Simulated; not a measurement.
# Hg3Ge2S8K2, a composed functional: a self-consistent calculation at fixed positions

Program: an electronic-structure code (development build), plane waves with its own PAW datasets. The cell is strained, with displaced atoms. It was generated, and needn't be a real material.

## Input

Lengths are in Å, energies in eV and positions fractional. Keys for the starting density, mixing and convergence are left out.

```yaml
crystal:
  lattice:
    - [4.95652, 4.294669, -0.085961]
    - [4.761534, -4.070905, -0.03086]
    - [0.908561, 0.0817, -9.864451]
  atoms:
    - { symbol: Hg, position: [0.598817, 0.349437, 0.496537] }
    - { symbol: Hg, position: [0.147251, 0.824561, 0.514515] }
    - { symbol: Hg, position: [0.443968, 0.54637, 0.015121] }
    - { symbol: Ge, position: [0.098936, 0.458469, 0.246727] }
    - { symbol: Ge, position: [0.625849, 0.893037, 0.726082] }
    - { symbol: S, position: [0.244267, 0.240007, 0.433811] }
    - { symbol: S, position: [0.741738, 0.765186, 0.517502] }
    - { symbol: S, position: [0.223853, 0.268673, 0.098166] }
    - { symbol: S, position: [0.687695, 0.769694, 0.911521] }
    - { symbol: S, position: [0.776784, 0.387608, 0.258988] }
    - { symbol: S, position: [0.595981, 0.295028, 0.727866] }
    - { symbol: S, position: [0.142324, 0.784606, 0.21966] }
    - { symbol: S, position: [0.231356, 0.834405, 0.727044] }
    - { symbol: K, position: [0.638087, 0.933614, 0.218242] }
    - { symbol: K, position: [0.052619, 0.335923, 0.756377] }
kpoints:
  mp_grid: { grid: [3, 3, 2], shift: [0.5, 0.0, 0.0] }
magnetization:
  spin_polarized: false
scf:
  occupations: { method: fermi_dirac }
  lower_state_search: "off"
hamiltonian:
  pseudopotentials: { kind: paw }
  xc: { exchange: { slater: 0.74, pbe: 0.26 }, correlation: vwn5 }
basis:
  ecutwfc: 420
```

## Result

- Free energy: -59452.5494 eV per cell, -3963.5033 eV per atom (its zero depends on the PAW datasets)
- Energy extrapolated to zero smearing: -59452.5477 eV per cell
- Valence electrons: 154
- k-points at the start of the run: 10
- Spin: not polarised

Electrons near each atom are the smooth valence density's integral over a sphere (radii in Å: Hg 1.40, Ge 1.40, S 1.32, K 1.40). The spheres may overlap, only waves up to 11 Å⁻¹ are summed, and the values aren't ionic charges.

| Atom | Electrons |
|---|---|
| Hg 1 | 18.65 |
| Hg 2 | 18.62 |
| Hg 3 | 18.56 |
| Ge 4 | 13.73 |
| Ge 5 | 13.20 |
| S 6 | 5.24 |
| S 7 | 5.21 |
| S 8 | 5.53 |
| S 9 | 5.56 |
| S 10 | 5.33 |
| S 11 | 5.32 |
| S 12 | 5.34 |
| S 13 | 5.33 |
| K 14 | 7.82 |
| K 15 | 7.82 |

Long-wave Fourier components of the smooth valence density, as its integral over the cell times exp(-iG·r), in electrons:

| h k l | d, Å | Re | Im |
|---|---|---|---|
| 0 0 1 | 9.852 | -21.0 | -2.44 |
| 1 0 0 | 6.466 | -17.5 | -6.58 |
| 0 1 0 | 6.185 | -19.3 | 8.62 |
| 1 0 1 | 5.611 | -22.7 | -16.5 |
| 0 1 1 | 5.378 | -23.2 | 21.1 |
| 1 0 -1 | 5.221 | 0.03 | 8.73 |
| 0 1 -1 | 5.109 | -6.34 | -13.7 |
| 0 0 2 | 4.926 | 6.15 | -13.0 |
| 1 1 0 | 4.830 | 10.2 | 10.8 |
| 1 1 1 | 4.525 | -6.65 | -4.46 |
| 1 -1 0 | 4.179 | -0.73 | 3.84 |
| 1 1 -1 | 4.170 | -20.6 | -9.19 |
| 1 0 2 | 4.076 | -26.5 | -7.01 |
| 0 1 2 | 3.965 | -8.58 | 2.13 |

This state isn't known to be the ground state.
